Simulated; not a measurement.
# Sb4Tm2, r2SCAN: a self-consistent calculation at fixed positions

Program: an electronic-structure code (development build), plane waves with its own PAW datasets. The cell is a known structure type with other elements put in, then strained and with its atoms displaced. It was generated, and needn't be a real material.

## Input

Lengths are in Å, energies in eV and positions fractional. Keys for the starting density, mixing and convergence are left out.

```yaml
crystal:
  lattice:
    - [-0.016105, 4.558627, 0.069661]
    - [4.476784, -0.016105, -0.041845]
    - [2.30082, 2.15393, -7.302499]
  atoms:
    - { symbol: Sb, position: [0.456809, 0.407117, 0.172698] }
    - { symbol: Sb, position: [0.178573, 0.695328, 0.664164] }
    - { symbol: Sb, position: [0.395398, 0.841197, 0.334308] }
    - { symbol: Sb, position: [0.561397, 0.58757, 0.82629] }
    - { symbol: Tm, position: [0.018781, 0.994801, 0.001198] }
    - { symbol: Tm, position: [0.771244, 0.285087, 0.497826] }
kpoints:
  mp_grid: { grid: [4, 4, 3], shift: [0.0, 0.0, 0.5] }
magnetization:
  spin_polarized: false
scf:
  occupations: { method: fermi_dirac }
  lower_state_search: standard
hamiltonian:
  pseudopotentials: { kind: paw }
  xc: r2scan
basis:
  ecutwfc: 500
```

## Result

- Free energy: -51837.4853 eV per cell, -8639.5809 eV per atom (its zero depends on the PAW datasets)
- Energy extrapolated to zero smearing: -51837.2074 eV per cell
- Valence electrons: 106
- k-points at the start of the run: 26
- Spin: not polarised

Electrons near each atom are the smooth valence density's integral over a sphere (radii in Å: Sb 1.40, Tm 1.40). The spheres may overlap, only waves up to 11 Å⁻¹ are summed, and the values aren't ionic charges.

| Atom | Electrons |
|---|---|
| Sb 1 | 13.57 |
| Sb 2 | 13.63 |
| Sb 3 | 13.66 |
| Sb 4 | 13.58 |
| Tm 5 | 20.87 |
| Tm 6 | 20.90 |

Long-wave Fourier components of the smooth valence density, as its integral over the cell times exp(-iG·r), in electrons:

| h k l | d, Å | Re | Im |
|---|---|---|---|
| 0 0 1 | 7.313 | -1.22 | -0.46 |
| 1 0 0 | 4.390 | -4.51 | 0.41 |
| 1 0 1 | 4.312 | 4.69 | 0.68 |
| 0 1 1 | 4.303 | 0.80 | -0.48 |
| 0 1 0 | 4.258 | -2.20 | 2.22 |
| 0 0 2 | 3.656 | 13.2 | 0.05 |
| 1 0 -1 | 3.382 | 10.6 | -21.1 |
| 0 1 2 | 3.329 | 14.1 | -16.9 |
| 1 0 2 | 3.278 | 22.6 | 10.6 |
| 0 1 -1 | 3.267 | 21.8 | 15.3 |
| 1 -1 0 | 3.204 | -0.10 | -3.11 |
| 1 1 1 | 3.183 | 1.69 | 9.50 |
| 1 -1 -1 | 2.974 | 48.2 | -2.63 |
| 1 1 0 | 2.927 | 47.9 | -9.64 |

This state isn't known to be the ground state.
